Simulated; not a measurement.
# Cu2TiAl, HSE06: a self-consistent calculation at fixed positions

Program: an electronic-structure code (development build), plane waves with its own PAW datasets. The cell is a crystal's, with a point defect. It was generated, and needn't be a real material.

## Input

Lengths are in Å, energies in eV and positions fractional. Keys for the starting density, mixing and convergence are left out.

```yaml
crystal:
  lattice:
    - [0.116224, 2.97566, 2.853453]
    - [3.193692, -0.032012, 3.001689]
    - [3.067545, 2.99775, 0.094134]
  atoms:
    - { symbol: Cu, position: [0.055125, 0.928577, 0.015836] }
    - { symbol: Ti, position: [0.497711, 0.51818, 0.49506] }
    - { symbol: Al, position: [0.252588, 0.24247, 0.256783] }
    - { symbol: Cu, position: [0.778504, 0.837383, 0.757953] }
kpoints:
  mp_grid: { grid: [3, 3, 3], shift: [0, 0, 0] }
magnetization:
  spin_polarized: false
scf:
  occupations: { method: fermi_dirac, width: 0.0423 }
hamiltonian:
  pseudopotentials: { kind: paw }
  xc: hse06
basis:
  ecutwfc: 420
```

## Result

The hybrid ran on the mesh above. Its free energy and density were then corrected to a 5×5×5 mesh, by adding the change that a PBE run showed between the two meshes.

- Free energy: -16284.9402 eV per cell, -4071.2351 eV per atom (its zero depends on the PAW datasets)
- Valence electrons: 53
- k-points at the start of the run: 14
- Spin: not polarised

Electrons near each atom are the smooth valence density's integral over a sphere (radii in Å: Cu 1.40, Ti 1.40, Al 1.40). The spheres may overlap, only waves up to 11 Å⁻¹ are summed, and the values aren't ionic charges.

| Atom | Electrons |
|---|---|
| Cu 1 | 18.96 |
| Ti 2 | 11.06 |
| Al 3 | 2.53 |
| Cu 4 | 19.08 |

Long-wave Fourier components of the smooth valence density, as the integral over the cell of the density times exp(-iG·r), in electrons:

| h k l | d, Å | Re | Im |
|---|---|---|---|
| 0 1 0 | 3.561 | 14.2 | 20.1 |
| 1 1 1 | 3.510 | -3.46 | -9.57 |
| 0 0 1 | 3.365 | 8.13 | 12.7 |
| 1 0 0 | 3.330 | 9.29 | 8.93 |
| 0 1 1 | 3.065 | 8.45 | 12.8 |
| 1 0 1 | 3.002 | 5.64 | -2.63 |
| 1 1 0 | 2.873 | 10.1 | 10.3 |
| 1 2 1 | 2.187 | 19.0 | -7.45 |
| 1 -1 0 | 2.147 | 24.6 | -3.57 |
| 1 1 2 | 2.142 | 25.2 | -10.2 |
| 0 1 -1 | 2.095 | 25.2 | -0.25 |
| 2 1 1 | 2.057 | 22.5 | -13.7 |
| 1 0 -1 | 2.016 | 27.1 | -4.35 |
| 0 2 1 | 1.882 | -6.67 | 4.05 |

This state isn't known to be the ground state.
